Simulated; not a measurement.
# Sr2H2Li2, a composed functional: a self-consistent calculation at fixed positions

Program: an electronic-structure code (development build), plane waves with its own PAW datasets. The cell is a known structure type with other elements put in, at an estimated volume. It was generated, and needn't be a real material.

## Input

Lengths are in Å, energies in eV and positions fractional. Keys for the starting density, mixing and convergence are left out.

```yaml
crystal:
  lattice:
    - [3.779211, 0.0, 0.0]
    - [0.0, 3.779211, 0.0]
    - [0.0, 0.0, 6.476364]
  atoms:
    - { symbol: Sr, position: [0.0, 0.5, 0.155] }
    - { symbol: Sr, position: [0.5, 0.0, 0.845] }
    - { symbol: H, position: [0.0, 0.0, 0.0] }
    - { symbol: H, position: [0.5, 0.5, 0.0] }
    - { symbol: Li, position: [0.0, 0.5, 0.68] }
    - { symbol: Li, position: [0.5, 0.0, 0.32] }
kpoints:
  mp_grid: { grid: [5, 5, 3], shift: [0.5, 0.5, 0.5] }
magnetization:
  spin_polarized: false
scf:
  occupations: { method: fermi_dirac }
  lower_state_search: "off"
hamiltonian:
  pseudopotentials: { kind: paw }
  xc: { exchange: r2scan, correlation: pbesol }
basis:
  ecutwfc: 500
```

## Result

- Free energy: -7564.9159 eV per cell, -1260.8193 eV per atom (its zero depends on the PAW datasets)
- Energy extrapolated to zero smearing: -7564.8749 eV per cell
- Valence electrons: 28
- k-points at the start of the run: 12
- Spin: not polarised

Electrons near each atom are the smooth valence density's integral over a sphere (radii in Å: Sr 1.40, H 0.66, Li 1.40). The spheres may overlap, only waves up to 11 Å⁻¹ are summed, and the values aren't ionic charges.

| Atom | Electrons |
|---|---|
| Sr 1 | 8.36 |
| Sr 2 | 8.36 |
| H 3 | 0.77 |
| H 4 | 0.77 |
| Li 5 | 2.66 |
| Li 6 | 2.66 |

Long-wave Fourier components of the smooth valence density, as its integral over the cell times exp(-iG·r), in electrons:

| h k l | d, Å | Re | Im |
|---|---|---|---|
| 0 0 1 | 6.476 | 8.89 | 0.00 |
| 0 1 1 | 3.264 | 0.00 | 5.02 |
| 0 1 -1 | 3.264 | 0.00 | -5.02 |
| 1 0 1 | 3.264 | 0.00 | -5.02 |
| 1 0 -1 | 3.264 | 0.00 | 5.02 |
| 0 0 2 | 3.238 | -4.12 | 0.00 |
| 1 1 0 | 2.672 | -9.90 | 0.00 |
| 1 -1 0 | 2.672 | -9.90 | 0.00 |
| 1 1 1 | 2.470 | -1.25 | 0.00 |
| 1 1 -1 | 2.470 | -1.25 | 0.00 |
| 1 -1 1 | 2.470 | -1.25 | 0.00 |
| 1 -1 -1 | 2.470 | -1.25 | 0.00 |
| 0 1 2 | 2.459 | 0.00 | 9.00 |
| 0 1 -2 | 2.459 | 0.00 | -9.00 |

This state isn't known to be the ground state.
